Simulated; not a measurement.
# AgNb, a composed functional: a self-consistent calculation at fixed positions

Program: an electronic-structure code (development build), plane waves with its own PAW datasets. The cell is a known structure type with other elements put in, at an estimated volume. It was generated, and needn't be a real material.

## Input

Lengths are in Å, energies in eV and positions fractional. Keys for the starting density, mixing and convergence are left out.

```yaml
crystal:
  lattice:
    - [0.0, 2.68119661, 2.68119661]
    - [2.68119661, 0.0, 2.68119661]
    - [2.68119661, 2.68119661, 0.0]
  atoms:
    - { symbol: Ag, position: [0.25, 0.25, 0.25] }
    - { symbol: Nb, position: [0.0, 0.0, 0.0] }
kpoints:
  mp_grid: { grid: [6, 6, 6], shift: [0.0, 0.0, 0.0] }
magnetization:
  spin_polarized: false
scf:
  occupations: { method: cold, width: 0.0643 }
  lower_state_search: "off"
hamiltonian:
  pseudopotentials: { kind: paw }
  xc: { exchange: { pbe: 0.74, b88: 0.26 }, correlation: lda }
basis:
  ecutwfc: 420
```

## Result

- Free energy: -12244.4821 eV per cell, -6122.2410 eV per atom (its zero depends on the PAW datasets)
- Energy extrapolated to zero smearing: -12244.4832 eV per cell
- Valence electrons: 32
- k-points at the start of the run: 16
- Spin: not polarised

Electrons near each atom are the smooth valence density's integral over a sphere (radii in Å: Ag 1.40, Nb 1.40). The spheres may overlap, only waves up to 11 Å⁻¹ are summed, and the values aren't ionic charges.

| Atom | Electrons |
|---|---|
| Ag 1 | 19.04 |
| Nb 2 | 11.94 |

Long-wave Fourier components of the smooth valence density, as its integral over the cell times exp(-iG·r), in electrons:

| h k l | d, Å | Re | Im |
|---|---|---|---|
| 0 0 1 | 3.096 | 7.04 | -12.9 |
| 0 1 0 | 3.096 | 7.04 | -12.9 |
| 1 0 0 | 3.096 | 7.04 | -12.9 |
| 1 1 1 | 3.096 | 7.04 | 12.9 |
| 0 1 1 | 2.681 | -5.47 | 0.00 |
| 1 0 1 | 2.681 | -5.47 | 0.00 |
| 1 1 0 | 2.681 | -5.47 | 0.00 |
| 0 1 -1 | 1.896 | 11.1 | 0.00 |
| 1 0 -1 | 1.896 | 11.1 | 0.00 |
| 1 1 2 | 1.896 | 11.1 | 0.00 |
| 1 2 1 | 1.896 | 11.1 | 0.00 |
| 1 -1 0 | 1.896 | 11.1 | 0.00 |
| 2 1 1 | 1.896 | 11.1 | 0.00 |
| 1 1 -1 | 1.617 | 2.25 | -5.79 |

This state isn't known to be the ground state.
